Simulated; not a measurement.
# SmB2, a composed functional: a self-consistent calculation at fixed positions

Program: an electronic-structure code (development build), plane waves with its own PAW datasets. The cell matches entry 1510834 of the Crystallography Open Database, at 1.003 times its volume per atom.

## Input

Lengths are in Å, energies in eV and positions fractional. Keys for the starting density, mixing and convergence are left out.

```yaml
crystal:
  lattice:
    - [1.656605, 2.869319, 0.0]
    - [-1.656605, 2.869319, 0.0]
    - [0.0, 0.0, 4.022896]
  atoms:
    - { symbol: Sm, position: [0.0, 0.0, 0.0] }
    - { symbol: B, position: [0.3333, 0.3334, 0.5] }
    - { symbol: B, position: [0.6666, 0.6667, 0.5] }
kpoints:
  mp_grid: { grid: [4, 4, 3], shift: [0, 0, 0] }
magnetization:
  spin_polarized: false
scf:
  occupations: { method: gaussian, width: 0.0151 }
hamiltonian:
  pseudopotentials: { kind: paw }
  xc:
    exchange: pbe
    correlation: pbe
    exx: { coeff: 0.426, omega: 0.26 }
basis:
  ecutwfc: 420
```

## Result

The hybrid ran on the mesh above. Its free energy and density were then corrected to a 6×6×5 mesh, by adding the change that a PBE run showed between the two meshes.

- Free energy: -8554.4997 eV per cell, -2851.4999 eV per atom (its zero depends on the PAW datasets)
- Valence electrons: 22
- Spin: not polarised

Electrons near each atom are the smooth valence density's integral over a sphere (radii in Å: Sm 1.40, B 1.15). The spheres may overlap, only waves up to 11 Å⁻¹ are summed, and the values aren't ionic charges.

| Atom | Electrons |
|---|---|
| Sm 1 | 13.89 |
| B 2 | 2.91 |
| B 3 | 2.91 |

Long-wave Fourier components of the smooth valence density, as its integral over the cell times exp(-iG·r), in electrons:

| h k l | d, Å | Re | Im |
|---|---|---|---|
| 0 0 1 | 4.023 | 6.99 | 0.00 |
| 0 1 0 | 2.869 | 6.96 | 0.00 |
| 1 0 0 | 2.869 | 7.00 | 0.00 |
| 1 1 0 | 2.869 | 7.00 | 0.00 |
| 0 1 1 | 2.336 | 7.30 | 0.00 |
| 0 1 -1 | 2.336 | 7.30 | 0.00 |
| 1 0 1 | 2.336 | 7.31 | 0.00 |
| 1 0 -1 | 2.336 | 7.31 | 0.00 |
| 1 1 1 | 2.336 | 7.31 | 0.00 |
| 1 1 -1 | 2.336 | 7.31 | 0.00 |
| 0 0 2 | 2.011 | 5.96 | 0.00 |
| 1 -1 0 | 1.657 | 3.60 | 0.00 |
| 1 2 0 | 1.657 | 3.60 | 0.00 |
| 2 1 0 | 1.657 | 3.56 | 0.00 |

A later search on this cell and these settings reached a state 133 meV per atom lower, so the state above isn't the ground state.
